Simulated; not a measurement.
# Ge2Hf, BLYP: a self-consistent calculation at fixed positions

Program: an electronic-structure code (development build), plane waves with its own PAW datasets. The system is an isolated atom, molecule or cluster in a periodic box.

## Input

Lengths are in Å, energies in eV and positions fractional. Keys for the starting density, mixing and convergence are left out.

```yaml
crystal:
  lattice:
    - [12.123849, 0.0, 0.0]
    - [0.0, 11.946053, 0.0]
    - [0.0, 0.0, 13.52373]
  atoms:
    - { symbol: Ge, position: [0.477612357, 0.570411304, 0.620527076] }
    - { symbol: Hf, position: [0.576711184, 0.429588696, 0.480385171] }
    - { symbol: Ge, position: [0.423288816, 0.538852239, 0.379472924] }
kpoints:
  mp_grid: { grid: [1, 1, 1], shift: [0.0, 0.0, 0.0] }
magnetization:
  spin_polarized: false
scf:
  occupations: { method: cold, width: 0.0164 }
  lower_state_search: "off"
hamiltonian:
  pseudopotentials: { kind: paw }
  xc: blyp
basis:
  ecutwfc: 420
```

## Result

- Free energy: -24349.5087 eV per cell, -8116.5029 eV per atom (its zero depends on the PAW datasets)
- Energy extrapolated to zero smearing: -24349.5087 eV per cell
- Valence electrons: 54
- k-points at the start of the run: 1
- Spin: not polarised

Electrons near each atom are the smooth valence density's integral over a sphere (radii in Å: Ge 1.40, Hf 1.40). The spheres may overlap, only waves up to 11 Å⁻¹ are summed, and the values aren't ionic charges.

| Atom | Electrons |
|---|---|
| Ge 1 | 12.48 |
| Hf 2 | 23.78 |
| Ge 3 | 12.56 |

Long-wave Fourier components of the smooth valence density, as its integral over the cell times exp(-iG·r), in electrons:

| h k l | d, Å | Re | Im |
|---|---|---|---|
| 0 0 1 | 13.524 | -44.9 | -3.10 |
| 1 0 0 | 12.124 | -47.9 | 3.20 |
| 0 1 0 | 11.946 | -48.2 | -1.43 |
| 1 0 1 | 9.027 | 38.1 | -3.54 |
| 1 0 -1 | 9.027 | 41.3 | -6.99 |
| 0 1 1 | 8.953 | 37.1 | 7.10 |
| 0 1 -1 | 8.953 | 43.0 | 0.45 |
| 1 1 0 | 8.509 | 49.8 | -1.77 |
| 1 -1 0 | 8.509 | 35.7 | -3.06 |
| 1 1 1 | 7.202 | -37.0 | -1.56 |
| 1 1 -1 | 7.202 | -46.3 | 4.58 |
| 1 -1 1 | 7.202 | -30.5 | 6.14 |
| 1 -1 -1 | 7.202 | -28.0 | 8.18 |
| 0 0 2 | 6.762 | 24.2 | 5.72 |

This state isn't known to be the ground state.
